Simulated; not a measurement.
# C2LiNi2, r2SCAN: a self-consistent calculation at fixed positions

Program: an electronic-structure code (development build), plane waves with its own PAW datasets. The cell is a crystal's, with a point defect. It was generated, and needn't be a real material.

## Input

Lengths are in Å, energies in eV and positions fractional. Keys for the starting density, mixing and convergence are left out.

```yaml
crystal:
  lattice:
    - [-0.009649, 3.339603, 0.0243]
    - [3.352204, -0.009649, -0.011325]
    - [1.685121, 1.635273, -4.056242]
  atoms:
    - { symbol: C, position: [0.987705, 0.991948, 0.005578] }
    - { symbol: C, position: [0.380503, 0.384478, 0.237266] }
    - { symbol: Li, position: [0.614621, 0.624409, 0.76225] }
    - { symbol: Ni, position: [0.753989, 0.245614, 0.504737] }
    - { symbol: Ni, position: [0.25011, 0.756592, 0.491226] }
kpoints:
  mp_grid: { grid: [6, 6, 5], shift: [0.5, 0.0, 0.5] }
magnetization:
  spin_polarized: false
scf:
  occupations: { method: methfessel_paxton, width: 0.0275 }
  lower_state_search: "off"
hamiltonian:
  pseudopotentials: { kind: paw }
  xc: r2scan
basis:
  ecutwfc: 500
```

## Result

- Free energy: -12390.0088 eV per cell, -2478.0018 eV per atom (its zero depends on the PAW datasets)
- Energy extrapolated to zero smearing: -12390.0088 eV per cell
- Valence electrons: 47
- k-points at the start of the run: 90
- Spin: not polarised

Electrons near each atom are the smooth valence density's integral over a sphere (radii in Å: C 1.06, Li 1.40, Ni 1.38). The spheres may overlap, only waves up to 11 Å⁻¹ are summed, and the values aren't ionic charges.

| Atom | Electrons |
|---|---|
| C 1 | 3.09 |
| C 2 | 3.69 |
| Li 3 | 5.10 |
| Ni 4 | 18.24 |
| Ni 5 | 18.28 |

Long-wave Fourier components of the smooth valence density, as its integral over the cell times exp(-iG·r), in electrons:

| h k l | d, Å | Re | Im |
|---|---|---|---|
| 0 0 1 | 4.062 | -27.2 | -1.16 |
| 0 1 1 | 3.106 | -0.73 | 0.36 |
| 1 0 0 | 3.104 | -0.62 | -0.11 |
| 0 1 0 | 3.091 | 0.04 | -0.05 |
| 1 0 1 | 3.073 | -2.42 | 0.27 |
| 1 -1 0 | 2.373 | -18.9 | 0.33 |
| 1 1 1 | 2.359 | -18.9 | 0.27 |
| 1 0 -1 | 2.119 | 3.59 | 0.28 |
| 0 1 2 | 2.114 | 1.82 | -0.25 |
| 0 1 -1 | 2.100 | 1.25 | 0.24 |
| 1 0 2 | 2.089 | 5.01 | -0.10 |
| 1 -1 -1 | 2.062 | 22.9 | -0.61 |
| 1 1 0 | 2.045 | 22.7 | -0.60 |
| 1 -1 1 | 2.035 | 22.4 | 0.45 |

This state isn't known to be the ground state.
